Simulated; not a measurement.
# S2CuMo, PBE +U with spin-orbit coupling: a self-consistent calculation at fixed positions

Program: an electronic-structure code (development build), plane waves with its own PAW datasets. The cell is a known structure type with other elements put in, then strained and with its atoms displaced. It was generated, and needn't be a real material.

## Input

Lengths are in Å, energies in eV and positions fractional. Keys for the starting density, mixing and convergence are left out.

```yaml
crystal:
  lattice:
    - [1.7187, 3.047641, -0.024891]
    - [-1.783496, 3.085051, 0.094357]
    - [-0.191714, -1.972485, 6.399184]
  atoms:
    - { symbol: S, position: [0.727804, 0.733471, 0.202373] }
    - { symbol: S, position: [0.260173, 0.270872, 0.779415] }
    - { symbol: Cu, position: [0.863158, 0.84046, 0.553598] }
    - { symbol: Mo, position: [0.991577, 0.998604, 0.992398] }
kpoints:
  mp_grid: { grid: [6, 6, 3], shift: [0.0, 0.5, 0.5] }
magnetization:
  noncollinear: true
  spin_orbit: true
scf:
  occupations: { method: fermi_dirac }
hamiltonian:
  pseudopotentials: { kind: paw_fr }
  xc: pbe
  hubbard:
    projectors: all-electron-ortho-atomic
    sites: [{ species: Mo, l: d, u: 8.03, j: 0.32 }]
basis:
  ecutwfc: 420
```

## Result

- Free energy: -13380.0970 eV per cell, -3345.0243 eV per atom (its zero depends on the PAW datasets)
- Energy extrapolated to zero smearing: -13380.0544 eV per cell
- Valence electrons: 45
- k-points at the start of the run: 54
- Spin: spinor wavefunctions, with every site's spin moment under 0.01 μB

Electrons near each atom are the smooth valence density's integral over a sphere (radii in Å: S 1.32, Cu 1.40, Mo 1.40). The spheres may overlap, only waves up to 11 Å⁻¹ are summed, and the values aren't ionic charges.

| Atom | Electrons |
|---|---|
| S 1 | 5.59 |
| S 2 | 5.63 |
| Cu 3 | 18.46 |
| Mo 4 | 12.83 |

Eigenvalues of the Hubbard occupation matrices (spin and orbital together):

- Mo 4 4d: 0.10 0.10 0.32 0.32 0.37 0.37 0.85 0.85 0.93 0.93

Long-wave Fourier components of the smooth valence density, as its integral over the cell times exp(-iG·r), in electrons:

| h k l | d, Å | Re | Im |
|---|---|---|---|
| 0 0 1 | 6.410 | -2.29 | 6.52 |
| 0 0 2 | 3.205 | 14.7 | -9.12 |
| 0 1 0 | 3.058 | 15.2 | 12.4 |
| 1 1 -1 | 3.017 | 16.2 | -11.7 |
| 1 0 0 | 2.953 | 16.5 | 11.3 |
| 1 1 0 | 2.939 | -1.53 | 14.1 |
| 1 0 -1 | 2.913 | -2.68 | -13.2 |
| 0 1 -1 | 2.862 | -0.66 | -13.8 |
| 0 1 1 | 2.669 | -0.12 | -7.93 |
| 1 1 -2 | 2.560 | -1.01 | 7.08 |
| 1 0 1 | 2.499 | -1.99 | -5.65 |
| 1 0 -2 | 2.427 | 5.25 | 12.8 |
| 1 1 1 | 2.423 | 3.88 | -12.4 |
| 0 1 -2 | 2.319 | 3.18 | 12.2 |

A later search on this cell and these settings reached a lower state, so the state above isn't the ground state.
